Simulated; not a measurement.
# Se4Lu2Rb2Pt2S4, a composed functional: a self-consistent calculation at fixed positions

Program: an electronic-structure code (development build), plane waves with its own PAW datasets. The cell is a stack of two films. It was generated, and needn't be a real material.

## Input

Lengths are in Å, energies in eV and positions fractional. Keys for the starting density, mixing and convergence are left out.

```yaml
crystal:
  lattice:
    - [3.726021, 0.003149, -0.001587]
    - [-1.860283, 3.211891, 0.013376]
    - [-0.011289, 0.103383, 26.579988]
  atoms:
    - { symbol: Se, position: [0.065368, 0.421621, 0.185714] }
    - { symbol: Se, position: [0.753327, 0.817913, 0.517984] }
    - { symbol: Se, position: [0.722744, 0.772693, 0.056912] }
    - { symbol: Se, position: [0.3702, 0.095347, 0.385559] }
    - { symbol: Lu, position: [0.43647, 0.109923, 0.115694] }
    - { symbol: Lu, position: [0.038714, 0.44315, 0.452169] }
    - { symbol: Rb, position: [0.718958, 0.780329, 0.28076] }
    - { symbol: Rb, position: [0.371143, 0.145965, 0.626529] }
    - { symbol: Pt, position: [0.170881, 0.670407, 0.770877] }
    - { symbol: Pt, position: [0.138692, 0.613839, 0.910169] }
    - { symbol: S, position: [0.528156, 0.314931, 0.797078] }
    - { symbol: S, position: [0.554272, 0.348597, 0.947113] }
    - { symbol: S, position: [0.853155, 0.016869, 0.713486] }
    - { symbol: S, position: [0.889791, 0.984049, 0.875426] }
kpoints:
  mp_grid: { grid: [6, 6, 1], shift: [0.5, 0.5, 0.5] }
magnetization:
  spin_polarized: false
scf:
  occupations: { method: fermi_dirac, width: 0.0142 }
  lower_state_search: "off"
hamiltonian:
  pseudopotentials: { kind: paw }
  xc: { exchange: r2scan, correlation: pbe }
basis:
  ecutwfc: 500
```

## Result

- Free energy: -86654.8697 eV per cell, -6189.6335 eV per atom (its zero depends on the PAW datasets)
- Energy extrapolated to zero smearing: -86654.8690 eV per cell
- Valence electrons: 192
- k-points at the start of the run: 18
- Spin: not polarised

Electrons near each atom are the smooth valence density's integral over a sphere (radii in Å: Se 1.40, Lu 1.40, Rb 1.40, Pt 1.40, S 1.32). The spheres may overlap, only waves up to 11 Å⁻¹ are summed, and the values aren't ionic charges.

| Atom | Electrons |
|---|---|
| Se 1 | 15.18 |
| Se 2 | 15.23 |
| Se 3 | 15.25 |
| Se 4 | 15.21 |
| Lu 5 | 22.97 |
| Lu 6 | 22.88 |
| Rb 7 | 7.49 |
| Rb 8 | 7.51 |
| Pt 9 | 17.27 |
| Pt 10 | 17.55 |
| S 11 | 5.80 |
| S 12 | 5.63 |
| S 13 | 5.34 |
| S 14 | 5.70 |

Long-wave Fourier components of the smooth valence density, as its integral over the cell times exp(-iG·r), in electrons:

| h k l | d, Å | Re | Im |
|---|---|---|---|
| 0 0 1 | 26.579 | 7.94 | -10.3 |
| 0 0 2 | 13.290 | 18.5 | 4.97 |
| 0 0 3 | 8.860 | -41.1 | -39.6 |
| 0 0 4 | 6.645 | -10.6 | 17.3 |
| 0 0 5 | 5.316 | -19.5 | 6.46 |
| 0 0 6 | 4.430 | -30.7 | 15.5 |
| 0 0 7 | 3.797 | -27.1 | -14.5 |
| 0 0 8 | 3.322 | 2.80 | -23.2 |
| 1 0 0 | 3.226 | 9.04 | -13.5 |
| 1 -1 0 | 3.221 | -23.0 | -2.42 |
| 0 1 0 | 3.213 | -4.74 | 5.71 |
| 1 0 1 | 3.204 | -9.67 | 6.81 |
| 1 0 -1 | 3.201 | -17.9 | -12.6 |
| 1 -1 -1 | 3.200 | -1.90 | -7.04 |

This state isn't known to be the ground state.
